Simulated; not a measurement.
# N8C4Pb4, a composed functional: a self-consistent calculation at fixed positions

Program: an electronic-structure code (development build), plane waves with its own PAW datasets. The cell is strained, with displaced atoms. It was generated, and needn't be a real material.

## Input

Lengths are in Å, energies in eV and positions fractional. Keys for the starting density, mixing and convergence are left out.

```yaml
crystal:
  lattice:
    - [5.497556, -0.006373, 0.118603]
    - [-0.013465, 11.170737, -0.111598]
    - [0.082593, -0.036784, 3.981646]
  atoms:
    - { symbol: "N", position: [0.424802, 0.15567, 0.452378] }
    - { symbol: "N", position: [0.5534, 0.865365, 0.959967] }
    - { symbol: "N", position: [0.064997, 0.640532, 0.973418] }
    - { symbol: "N", position: [0.949313, 0.355286, 0.485103] }
    - { symbol: C, position: [0.612662, 0.103351, 0.451448] }
    - { symbol: C, position: [0.365198, 0.905793, 0.949038] }
    - { symbol: C, position: [0.867754, 0.603379, 0.922397] }
    - { symbol: C, position: [0.122786, 0.408746, 0.447185] }
    - { symbol: Pb, position: [0.106846, 0.144436, 0.992375] }
    - { symbol: Pb, position: [0.900528, 0.858942, 0.495546] }
    - { symbol: Pb, position: [0.372751, 0.633692, 0.511338] }
    - { symbol: Pb, position: [0.591832, 0.363562, 0.98501] }
    - { symbol: "N", position: [0.847214, 0.068199, 0.425191] }
    - { symbol: "N", position: [0.171824, 0.947928, 0.967511] }
    - { symbol: "N", position: [0.662244, 0.556661, 0.952308] }
    - { symbol: "N", position: [0.333571, 0.438753, 0.466038] }
kpoints:
  mp_grid: { grid: [4, 2, 5], shift: [0.0, 0.5, 0.0] }
magnetization:
  spin_polarized: false
scf:
  occupations: { method: cold, width: 0.0106 }
  lower_state_search: "off"
hamiltonian:
  pseudopotentials: { kind: paw }
  xc:
    exchange: { pbe: { weight: 1.0, kappa: 1.076, mu: 0.2206 } }
    correlation: pbe
basis:
  ecutwfc: 420
```

## Result

- Free energy: -51744.3866 eV per cell, -3234.0242 eV per atom (its zero depends on the PAW datasets)
- Energy extrapolated to zero smearing: -51744.3866 eV per cell
- Valence electrons: 112
- k-points at the start of the run: 20
- Spin: not polarised

Electrons near each atom are the smooth valence density's integral over a sphere (radii in Å: N 1.02, C 1.06, Pb 1.40). The spheres may overlap, only waves up to 11 Å⁻¹ are summed, and the values aren't ionic charges.

| Atom | Electrons |
|---|---|
| N 1 | 5.34 |
| N 2 | 5.48 |
| N 3 | 5.37 |
| N 4 | 5.48 |
| C 5 | 5.03 |
| C 6 | 5.88 |
| C 7 | 5.36 |
| C 8 | 5.72 |
| Pb 9 | 11.95 |
| Pb 10 | 11.83 |
| Pb 11 | 11.97 |
| Pb 12 | 11.92 |
| N 13 | 5.11 |
| N 14 | 5.53 |
| N 15 | 5.34 |
| N 16 | 5.45 |

Long-wave Fourier components of the smooth valence density, as its integral over the cell times exp(-iG·r), in electrons:

| h k l | d, Å | Re | Im |
|---|---|---|---|
| 0 1 0 | 11.169 | -1.16 | -1.34 |
| 0 2 0 | 5.585 | 5.41 | -0.41 |
| 1 0 0 | 5.494 | 0.78 | -3.80 |
| 1 -1 0 | 4.933 | 13.0 | -0.62 |
| 1 1 0 | 4.926 | 12.4 | 1.72 |
| 0 0 1 | 3.978 | 0.13 | 1.61 |
| 1 -2 0 | 3.920 | 10.7 | 1.40 |
| 1 2 0 | 3.913 | -13.2 | -1.84 |
| 0 1 -1 | 3.771 | 6.97 | -1.68 |
| 0 1 1 | 3.725 | -4.33 | -6.48 |
| 0 3 0 | 3.723 | -1.61 | 1.99 |
| 1 0 1 | 3.289 | -1.93 | -0.29 |
| 0 2 -1 | 3.270 | 1.81 | 0.13 |
| 0 2 1 | 3.211 | 0.54 | -0.16 |

This state isn't known to be the ground state.
